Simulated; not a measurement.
# K2SeGe6, a composed functional: a self-consistent calculation at fixed positions

Program: an electronic-structure code (development build), plane waves with its own PAW datasets. The cell is a slab in vacuum. It was generated, and needn't be a real material.

## Input

Lengths are in Å, energies in eV and positions fractional. Keys for the starting density, mixing and convergence are left out.

```yaml
crystal:
  lattice:
    - [6.415352, 0.0, 0.0]
    - [3.319177, 5.653016, 0.0]
    - [0.0, 0.0, 21.00326406]
  atoms:
    - { symbol: K, position: [0.433529, 0.339601, 0.4710226] }
    - { symbol: K, position: [0.041013, 0.043742, 0.58861333] }
    - { symbol: Se, position: [0.086055, 0.997806, 0.404699] }
    - { symbol: Ge, position: [0.523568, 0.536907, 0.59192001] }
    - { symbol: Ge, position: [0.859763, 0.377419, 0.46643181] }
    - { symbol: Ge, position: [0.858092, 0.882288, 0.46246844] }
    - { symbol: Ge, position: [0.537595, 0.062218, 0.595301] }
    - { symbol: Ge, position: [0.385485, 0.877272, 0.46041583] }
    - { symbol: Ge, position: [0.05938, 0.543605, 0.58322927] }
kpoints:
  mp_grid: { grid: [3, 3, 1], shift: [0.0, 0.0, 0.0] }
magnetization:
  spin_polarized: false
scf:
  occupations: { method: methfessel_paxton, width: 0.0302 }
  lower_state_search: "off"
hamiltonian:
  pseudopotentials: { kind: paw }
  xc:
    exchange: { pbe: { weight: 1.0, kappa: 0.681, mu: 0.2784 } }
    correlation: pbesol
efield:
  axis: 3
  dipole_correction: true
  amplitude: -0.258
basis:
  ecutwfc: 420
```

## Result

- Free energy: -34553.0205 eV per cell, -3839.2245 eV per atom (its zero depends on the PAW datasets)
- Energy extrapolated to zero smearing: -34553.0202 eV per cell
- Valence electrons: 118
- k-points at the start of the run: 5
- Spin: not polarised

Electrons near each atom are the smooth valence density's integral over a sphere (radii in Å: K 1.40, Se 1.40, Ge 1.40). The spheres may overlap, only waves up to 11 Å⁻¹ are summed, and the values aren't ionic charges.

| Atom | Electrons |
|---|---|
| K 1 | 7.99 |
| K 2 | 7.95 |
| Se 3 | 15.51 |
| Ge 4 | 12.55 |
| Ge 5 | 12.70 |
| Ge 6 | 12.82 |
| Ge 7 | 12.52 |
| Ge 8 | 13.17 |
| Ge 9 | 12.55 |

Long-wave Fourier components of the smooth valence density, as its integral over the cell times exp(-iG·r), in electrons:

| h k l | d, Å | Re | Im |
|---|---|---|---|
| 0 0 1 | 21.003 | -105 | 6.99 |
| 0 0 2 | 10.502 | 70.5 | -8.84 |
| 0 0 3 | 7.001 | -27.4 | 2.98 |
| 0 1 0 | 5.653 | 13.8 | 1.91 |
| 1 1 0 | 5.627 | 10.4 | -5.78 |
| 1 0 0 | 5.532 | 5.98 | -0.78 |
| 0 1 1 | 5.459 | -9.76 | -13.9 |
| 0 1 -1 | 5.459 | -13.2 | 10.1 |
| 1 1 1 | 5.435 | -17.2 | -2.48 |
| 1 1 -1 | 5.435 | 0.31 | 13.0 |
| 1 0 1 | 5.350 | -7.07 | -11.1 |
| 1 0 -1 | 5.350 | -3.59 | 10.3 |
| 0 0 4 | 5.251 | -10.5 | 9.65 |
| 0 1 2 | 4.978 | 2.63 | 21.9 |

This state isn't known to be the ground state.
